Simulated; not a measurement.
# Ni2TiGa, PBE: a self-consistent calculation at fixed positions

Program: an electronic-structure code (development build), plane waves with its own PAW datasets. The cell matches entry 1522461 of the Crystallography Open Database, at 1.032 times its volume per atom.

## Input

Lengths are in Å, energies in eV and positions fractional. Keys for the starting density, mixing and convergence are left out.

```yaml
crystal:
  lattice:
    - [0.0, 2.970912, 2.970912]
    - [2.970912, 0.0, 2.970912]
    - [2.970912, 2.970912, 0.0]
  atoms:
    - { symbol: Ni, position: [0.25, 0.25, 0.25] }
    - { symbol: Ni, position: [0.75, 0.75, 0.75] }
    - { symbol: Ti, position: [0.5, 0.5, 0.5] }
    - { symbol: Ga, position: [0.0, 0.0, 0.0] }
kpoints:
  mp_grid: { grid: [5, 5, 5], shift: [0.0, 0.0, 0.0] }
magnetization:
  spin_polarized: false
scf:
  occupations: { method: gaussian, width: 0.0172 }
  lower_state_search: "off"
hamiltonian:
  pseudopotentials: { kind: paw }
  xc: pbe
basis:
  ecutwfc: 420
```

## Result

- Free energy: -17964.2616 eV per cell, -4491.0654 eV per atom (its zero depends on the PAW datasets)
- Energy extrapolated to zero smearing: -17964.2607 eV per cell
- Valence electrons: 61
- k-points at the start of the run: 10
- Spin: not polarised

Electrons near each atom are the smooth valence density's integral over a sphere (radii in Å: Ni 1.38, Ti 1.40, Ga 1.40). The spheres may overlap, only waves up to 11 Å⁻¹ are summed, and the values aren't ionic charges.

| Atom | Electrons |
|---|---|
| Ni 1 | 17.91 |
| Ni 2 | 17.91 |
| Ti 3 | 11.08 |
| Ga 4 | 12.48 |

Long-wave Fourier components of the smooth valence density, as its integral over the cell times exp(-iG·r), in electrons:

| h k l | d, Å | Re | Im |
|---|---|---|---|
| 0 0 1 | 3.430 | 1.71 | 0.00 |
| 0 1 0 | 3.430 | 1.71 | 0.00 |
| 1 0 0 | 3.430 | 1.71 | 0.00 |
| 1 1 1 | 3.430 | 1.71 | 0.00 |
| 0 1 1 | 2.971 | -10.9 | 0.00 |
| 1 0 1 | 2.971 | -10.9 | 0.00 |
| 1 1 0 | 2.971 | -10.9 | 0.00 |
| 0 1 -1 | 2.101 | 34.0 | 0.00 |
| 1 0 -1 | 2.101 | 34.0 | 0.00 |
| 1 1 2 | 2.101 | 34.0 | 0.00 |
| 1 2 1 | 2.101 | 34.0 | 0.00 |
| 1 -1 0 | 2.101 | 34.0 | 0.00 |
| 2 1 1 | 2.101 | 34.0 | 0.00 |
| 1 1 -1 | 1.792 | 2.21 | 0.00 |

This state isn't known to be the ground state.
